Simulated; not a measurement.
# La2Pd2B2O6, a composed functional: a self-consistent calculation at fixed positions

Program: an electronic-structure code (development build), plane waves with its own PAW datasets. The cell is a known structure type with other elements put in, at an estimated volume. It was generated, and needn't be a real material.

## Input

Lengths are in Å, energies in eV and positions fractional. Keys for the starting density, mixing and convergence are left out.

```yaml
crystal:
  lattice:
    - [0.0, 3.532842, 0.0]
    - [5.95156148, -1.766421, 0.0]
    - [1.77964244, 0.0, -6.35512446]
  atoms:
    - { symbol: La, position: [0.65026, 0.30052, 0.91728] }
    - { symbol: La, position: [0.34974, 0.69948, 0.08272] }
    - { symbol: Pd, position: [0.00608, 0.01216, 0.22541] }
    - { symbol: Pd, position: [0.99392, 0.98784, 0.77459] }
    - { symbol: B, position: [0.35744, 0.71488, 0.5652] }
    - { symbol: B, position: [0.64256, 0.28512, 0.4348] }
    - { symbol: O, position: [0.8345, 0.669, 0.8642] }
    - { symbol: O, position: [0.1655, 0.331, 0.1358] }
    - { symbol: O, position: [0.4941, 0.9882, 0.797] }
    - { symbol: O, position: [0.5059, 0.0118, 0.203] }
    - { symbol: O, position: [0.151, 0.302, 0.7138] }
    - { symbol: O, position: [0.849, 0.698, 0.2862] }
kpoints:
  mp_grid: { grid: [5, 3, 3], shift: [0.5, 0.0, 0.5] }
magnetization:
  spin_polarized: false
scf:
  occupations: { method: fermi_dirac }
  lower_state_search: "off"
hamiltonian:
  pseudopotentials: { kind: paw }
  xc: { exchange: r2scan, correlation: pbe }
basis:
  ecutwfc: 500
```

## Result

- Free energy: -30209.6762 eV per cell, -2517.4730 eV per atom (its zero depends on the PAW datasets)
- Energy extrapolated to zero smearing: -30209.6710 eV per cell
- Valence electrons: 100
- k-points at the start of the run: 23
- Spin: not polarised

Electrons near each atom are the smooth valence density's integral over a sphere (radii in Å: La 1.40, Pd 1.40, B 1.15, O 0.95). The spheres may overlap, only waves up to 11 Å⁻¹ are summed, and the values aren't ionic charges.

| Atom | Electrons |
|---|---|
| La 1 | 8.99 |
| La 2 | 8.99 |
| Pd 3 | 19.31 |
| Pd 4 | 19.31 |
| B 5 | 1.89 |
| B 6 | 1.89 |
| O 7 | 5.96 |
| O 8 | 5.96 |
| O 9 | 6.16 |
| O 10 | 6.16 |
| O 11 | 5.89 |
| O 12 | 5.89 |

Long-wave Fourier components of the smooth valence density, as its integral over the cell times exp(-iG·r), in electrons:

| h k l | d, Å | Re | Im |
|---|---|---|---|
| 0 0 1 | 6.355 | 23.7 | 0.00 |
| 0 1 0 | 5.731 | 27.3 | 0.00 |
| 0 1 1 | 4.975 | 7.15 | 0.00 |
| 0 1 -1 | 3.779 | -2.04 | 0.00 |
| 1 0 0 | 3.376 | 18.5 | 0.00 |
| 1 -1 0 | 3.376 | 18.5 | 0.00 |
| 0 0 2 | 3.178 | -33.7 | 0.00 |
| 0 1 2 | 3.164 | -32.5 | 0.00 |
| 1 0 1 | 3.085 | -2.28 | 0.00 |
| 1 -1 -1 | 3.085 | -2.28 | 0.00 |
| 0 2 1 | 2.924 | -5.42 | 0.00 |
| 1 0 -1 | 2.888 | 1.74 | 0.00 |
| 1 -1 1 | 2.888 | 1.74 | 0.00 |
| 0 2 0 | 2.865 | 11.1 | 0.00 |

This state isn't known to be the ground state.
